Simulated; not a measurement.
# Na2Ge2Yb2, r2SCAN +U: a self-consistent calculation at fixed positions

Program: an electronic-structure code (development build), plane waves with its own PAW datasets. The cell is a known structure type with other elements put in, then strained and with its atoms displaced. It was generated, and needn't be a real material.

## Input

Lengths are in Å, energies in eV and positions fractional. Keys for the starting density, mixing and convergence are left out.

```yaml
crystal:
  lattice:
    - [4.464569, -0.040302, 0.023057]
    - [-0.040302, 4.474129, -0.019265]
    - [0.041126, -0.034361, 7.735352]
  atoms:
    - { symbol: Na, position: [0.245941, 0.231828, 0.617745] }
    - { symbol: Na, position: [0.750157, 0.752197, 0.378109] }
    - { symbol: Ge, position: [0.252208, 0.252554, 0.218059] }
    - { symbol: Ge, position: [0.730007, 0.749894, 0.78048] }
    - { symbol: Yb, position: [0.75973, 0.231093, 0.999593] }
    - { symbol: Yb, position: [0.240445, 0.761956, 0.007911] }
kpoints:
  mp_grid: { grid: [4, 4, 3], shift: [0.0, 0.0, 0.5] }
magnetization:
  spin_polarized: false
scf:
  occupations: { method: fermi_dirac }
hamiltonian:
  pseudopotentials: { kind: paw }
  xc: r2scan
  hubbard:
    projectors: all-electron-ortho-atomic
    sites: [{ species: Yb, l: f, u_eff: 3.44 }]
basis:
  ecutwfc: 500
```

## Result

- Free energy: -39195.0252 eV per cell, -6532.5042 eV per atom (its zero depends on the PAW datasets)
- Energy extrapolated to zero smearing: -39194.9495 eV per cell
- Valence electrons: 94
- k-points at the start of the run: 26
- Spin: not polarised

Electrons near each atom are the smooth valence density's integral over a sphere (radii in Å: Na 1.40, Ge 1.40, Yb 1.40). The spheres may overlap, only waves up to 11 Å⁻¹ are summed, and the values aren't ionic charges.

| Atom | Electrons |
|---|---|
| Na 1 | 8.21 |
| Na 2 | 8.22 |
| Ge 3 | 13.06 |
| Ge 4 | 13.00 |
| Yb 5 | 22.28 |
| Yb 6 | 22.28 |

Eigenvalues of the Hubbard occupation matrices (for one spin):

- Yb 5 4f: 0.97 0.98 0.98 0.99 0.99 0.99 0.99
- Yb 6 4f: 0.97 0.97 0.98 0.99 0.99 0.99 0.99

Long-wave Fourier components of the smooth valence density, as its integral over the cell times exp(-iG·r), in electrons:

| h k l | d, Å | Re | Im |
|---|---|---|---|
| 0 0 1 | 7.735 | 37.5 | -1.19 |
| 0 1 0 | 4.473 | 4.62 | 0.13 |
| 1 0 0 | 4.464 | 0.95 | -0.10 |
| 0 1 -1 | 3.887 | 13.9 | -0.56 |
| 1 0 1 | 3.884 | -11.0 | -1.14 |
| 0 0 2 | 3.867 | 17.7 | -1.94 |
| 0 1 1 | 3.858 | -7.99 | 0.65 |
| 1 0 -1 | 3.849 | 14.5 | 1.19 |
| 1 -1 0 | 3.189 | -0.12 | 1.51 |
| 1 1 0 | 3.132 | 0.54 | -1.07 |
| 1 -1 1 | 2.962 | -38.9 | 1.89 |
| 0 1 -2 | 2.938 | 22.3 | 0.30 |
| 1 0 2 | 2.938 | -19.1 | -0.92 |
| 1 -1 -1 | 2.934 | -37.1 | 0.77 |

This state isn't known to be the ground state.
